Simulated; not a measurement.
# Ba2CuAsSe6, PBEsol: a self-consistent calculation at fixed positions

Program: an electronic-structure code (development build), plane waves with its own PAW datasets. The cell is a known structure type with other elements put in, then strained and with its atoms displaced. It was generated, and needn't be a real material.

## Input

Lengths are in Å, energies in eV and positions fractional. Keys for the starting density, mixing and convergence are left out.

```yaml
crystal:
  lattice:
    - [0.034182, 6.671046, -0.045041]
    - [6.616582, 0.034182, 0.080973]
    - [3.262542, 3.387568, -5.076429]
  atoms:
    - { symbol: Ba, position: [0.743094, 0.247816, 0.494375] }
    - { symbol: Ba, position: [0.257932, 0.74676, 0.49267] }
    - { symbol: Cu, position: [0.005127, 0.000684, 0.98621] }
    - { symbol: As, position: [0.48499, 0.4968, 0.998242] }
    - { symbol: Se, position: [0.211778, 0.280291, 0.011697] }
    - { symbol: Se, position: [0.268897, 0.744956, 0.014408] }
    - { symbol: Se, position: [0.78113, 0.746708, 0.9863] }
    - { symbol: Se, position: [0.738563, 0.250589, 0.978185] }
    - { symbol: Se, position: [0.264641, 0.26126, 0.453129] }
    - { symbol: Se, position: [0.731336, 0.715847, 0.579227] }
kpoints:
  mp_grid: { grid: [3, 3, 4], shift: [0.0, 0.5, 0.0] }
magnetization:
  spin_polarized: false
scf:
  occupations: { method: fermi_dirac, width: 0.0421 }
  lower_state_search: "off"
hamiltonian:
  pseudopotentials: { kind: paw }
  xc: pbesol
basis:
  ecutwfc: 420
```

## Result

- Free energy: -55677.1657 eV per cell, -5567.7166 eV per atom (its zero depends on the PAW datasets)
- Energy extrapolated to zero smearing: -55677.1459 eV per cell
- Valence electrons: 150
- k-points at the start of the run: 19
- Spin: not polarised

Electrons near each atom are the smooth valence density's integral over a sphere (radii in Å: Ba 1.40, Cu 1.40, As 1.40, Se 1.40). The spheres may overlap, only waves up to 11 Å⁻¹ are summed, and the values aren't ionic charges.

| Atom | Electrons |
|---|---|
| Ba 1 | 7.37 |
| Ba 2 | 7.38 |
| Cu 3 | 18.70 |
| As 4 | 15.10 |
| Se 5 | 15.24 |
| Se 6 | 15.27 |
| Se 7 | 15.11 |
| Se 8 | 15.12 |
| Se 9 | 15.14 |
| Se 10 | 15.29 |

Long-wave Fourier components of the smooth valence density, as its integral over the cell times exp(-iG·r), in electrons:

| h k l | d, Å | Re | Im |
|---|---|---|---|
| 1 0 1 | 5.616 | -5.09 | 0.47 |
| 0 1 0 | 5.611 | -3.17 | -0.41 |
| 1 0 0 | 5.545 | 4.26 | -1.63 |
| 0 1 1 | 5.486 | -5.09 | 1.77 |
| 0 0 1 | 5.093 | 46.1 | 4.48 |
| 1 1 1 | 4.722 | 43.0 | 3.16 |
| 1 -1 0 | 4.672 | 42.3 | 2.84 |
| 1 -1 1 | 3.490 | 13.3 | 8.42 |
| 1 1 0 | 3.476 | 11.8 | 0.13 |
| 1 1 2 | 3.449 | 13.2 | 8.81 |
| 1 -1 -1 | 3.397 | 10.2 | 1.10 |
| 2 0 1 | 3.335 | 12.5 | 0.43 |
| 0 2 1 | 3.307 | 11.6 | 5.76 |
| 0 1 -1 | 3.051 | 12.2 | 0.62 |

This state isn't known to be the ground state.
